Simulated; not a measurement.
# In4S4, a composed functional: a self-consistent calculation at fixed positions

Program: an electronic-structure code (development build), plane waves with its own PAW datasets. The cell is strained, with displaced atoms. It was generated, and needn't be a real material.

## Input

Lengths are in Å, energies in eV and positions fractional. Keys for the starting density, mixing and convergence are left out.

```yaml
crystal:
  lattice:
    - [3.810111, -0.038784, -0.118423]
    - [-0.108096, 10.762565, -0.098982]
    - [-0.176576, -0.034845, 3.689739]
  atoms:
    - { symbol: In, position: [0.036044, 0.138461, 0.934799] }
    - { symbol: In, position: [0.40583, 0.616991, 0.551931] }
    - { symbol: In, position: [0.966791, 0.862548, 0.053965] }
    - { symbol: In, position: [0.553959, 0.382088, 0.431988] }
    - { symbol: S, position: [0.037775, 0.342792, 0.998863] }
    - { symbol: S, position: [0.488102, 0.845614, 0.465919] }
    - { symbol: S, position: [0.950702, 0.608565, 0.05262] }
    - { symbol: S, position: [0.500693, 0.171236, 0.471903] }
kpoints:
  mp_grid: { grid: [5, 2, 5], shift: [0.5, 0.5, 0.0] }
magnetization:
  spin_polarized: false
scf:
  occupations: { method: gaussian, width: 0.0857 }
  lower_state_search: "off"
hamiltonian:
  pseudopotentials: { kind: paw }
  xc:
    exchange: { pbe: { weight: 1.0, kappa: 0.786, mu: 0.1592 } }
    correlation: pbe
basis:
  ecutwfc: 420
```

## Result

- Free energy: -25748.1136 eV per cell, -3218.5142 eV per atom (its zero depends on the PAW datasets)
- Energy extrapolated to zero smearing: -25748.1125 eV per cell
- Valence electrons: 76
- k-points at the start of the run: 25
- Spin: not polarised

Electrons near each atom are the smooth valence density's integral over a sphere (radii in Å: In 1.40, S 1.32). The spheres may overlap, only waves up to 11 Å⁻¹ are summed, and the values aren't ionic charges.

| Atom | Electrons |
|---|---|
| In 1 | 11.74 |
| In 2 | 11.65 |
| In 3 | 11.54 |
| In 4 | 11.79 |
| S 5 | 5.65 |
| S 6 | 5.48 |
| S 7 | 5.44 |
| S 8 | 5.57 |

Long-wave Fourier components of the smooth valence density, as its integral over the cell times exp(-iG·r), in electrons:

| h k l | d, Å | Re | Im |
|---|---|---|---|
| 0 1 0 | 10.759 | -3.89 | -1.59 |
| 0 2 0 | 5.380 | -6.42 | 0.19 |
| 1 0 0 | 3.800 | 1.33 | -2.18 |
| 0 0 1 | 3.682 | -0.02 | -2.70 |
| 1 -1 0 | 3.607 | 13.3 | 0.72 |
| 0 3 0 | 3.586 | -6.19 | 3.72 |
| 1 1 0 | 3.559 | 15.7 | 1.03 |
| 0 1 -1 | 3.505 | 13.1 | -1.68 |
| 0 1 1 | 3.463 | 15.7 | 0.47 |
| 1 -2 0 | 3.135 | 6.81 | 1.57 |
| 1 2 0 | 3.073 | -10.2 | -0.87 |
| 0 2 -1 | 3.067 | -12.2 | -0.01 |
| 0 2 1 | 3.011 | 8.43 | 0.45 |
| 1 0 -1 | 2.755 | 29.5 | 0.26 |

This state isn't known to be the ground state.
